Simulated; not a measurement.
# Cd4As6I2, r2SCAN: a self-consistent calculation at fixed positions

Program: an electronic-structure code (development build), plane waves with its own PAW datasets. The cell is a slab in vacuum. It was generated, and needn't be a real material.

## Input

Lengths are in Å, energies in eV and positions fractional. Keys for the starting density, mixing and convergence are left out.

```yaml
crystal:
  lattice:
    - [6.458092, 0.0, 0.0]
    - [0.490021, 8.005359, 0.0]
    - [0.0, 0.0, 15.858496]
  atoms:
    - { symbol: Cd, position: [0.046556, 0.775717, 0.160046] }
    - { symbol: Cd, position: [0.484654, 0.854594, 0.364963] }
    - { symbol: Cd, position: [0.836187, 0.324908, 0.244914] }
    - { symbol: Cd, position: [0.345697, 0.213568, 0.032703] }
    - { symbol: As, position: [0.063568, 0.048546, 0.084975] }
    - { symbol: As, position: [0.701051, 0.581837, 0.368985] }
    - { symbol: As, position: [0.80237, 0.028063, 0.334951] }
    - { symbol: As, position: [0.184309, 0.522447, 0.032495] }
    - { symbol: As, position: [0.111421, 0.837756, 0.31947] }
    - { symbol: As, position: [0.765764, 0.269634, 0.072185] }
    - { symbol: I, position: [0.600061, 0.78697, 0.150068] }
    - { symbol: I, position: [0.27861, 0.329946, 0.268003] }
kpoints:
  mp_grid: { grid: [3, 3, 1], shift: [0.5, 0.5, 0.0] }
magnetization:
  spin_polarized: false
scf:
  occupations: { method: fermi_dirac }
  lower_state_search: "off"
hamiltonian:
  pseudopotentials: { kind: paw }
  xc: r2scan
basis:
  ecutwfc: 500
```

## Result

- Free energy: -77309.9961 eV per cell, -6442.4997 eV per atom (its zero depends on the PAW datasets)
- Energy extrapolated to zero smearing: -77309.8025 eV per cell
- Valence electrons: 204
- k-points at the start of the run: 5
- Spin: not polarised

Electrons near each atom are the smooth valence density's integral over a sphere (radii in Å: Cd 1.40, As 1.40, I 1.40). The spheres may overlap, only waves up to 11 Å⁻¹ are summed, and the values aren't ionic charges.

| Atom | Electrons |
|---|---|
| Cd 1 | 18.73 |
| Cd 2 | 18.79 |
| Cd 3 | 18.58 |
| Cd 4 | 18.72 |
| As 5 | 14.00 |
| As 6 | 13.68 |
| As 7 | 13.88 |
| As 8 | 13.64 |
| As 9 | 13.94 |
| As 10 | 13.74 |
| I 11 | 15.05 |
| I 12 | 15.04 |

Long-wave Fourier components of the smooth valence density, as its integral over the cell times exp(-iG·r), in electrons:

| h k l | d, Å | Re | Im |
|---|---|---|---|
| 0 0 1 | 15.858 | 41.9 | -139 |
| 0 1 0 | 8.005 | 12.8 | 0.15 |
| 0 0 2 | 7.929 | -20.5 | -10.3 |
| 0 1 1 | 7.146 | 6.24 | -41.4 |
| 0 1 -1 | 7.146 | -15.1 | -18.3 |
| 1 0 0 | 6.446 | 13.7 | 0.56 |
| 1 0 1 | 5.972 | 30.1 | -38.5 |
| 1 0 -1 | 5.972 | 5.51 | -10.8 |
| 0 1 2 | 5.633 | -17.8 | -13.1 |
| 0 1 -2 | 5.633 | 13.8 | -18.8 |
| 0 0 3 | 5.286 | 49.2 | -33.7 |
| 1 1 0 | 5.178 | 4.60 | -3.76 |
| 1 0 2 | 5.002 | -25.1 | -45.0 |
| 1 0 -2 | 5.002 | -1.04 | 3.09 |

This state isn't known to be the ground state.
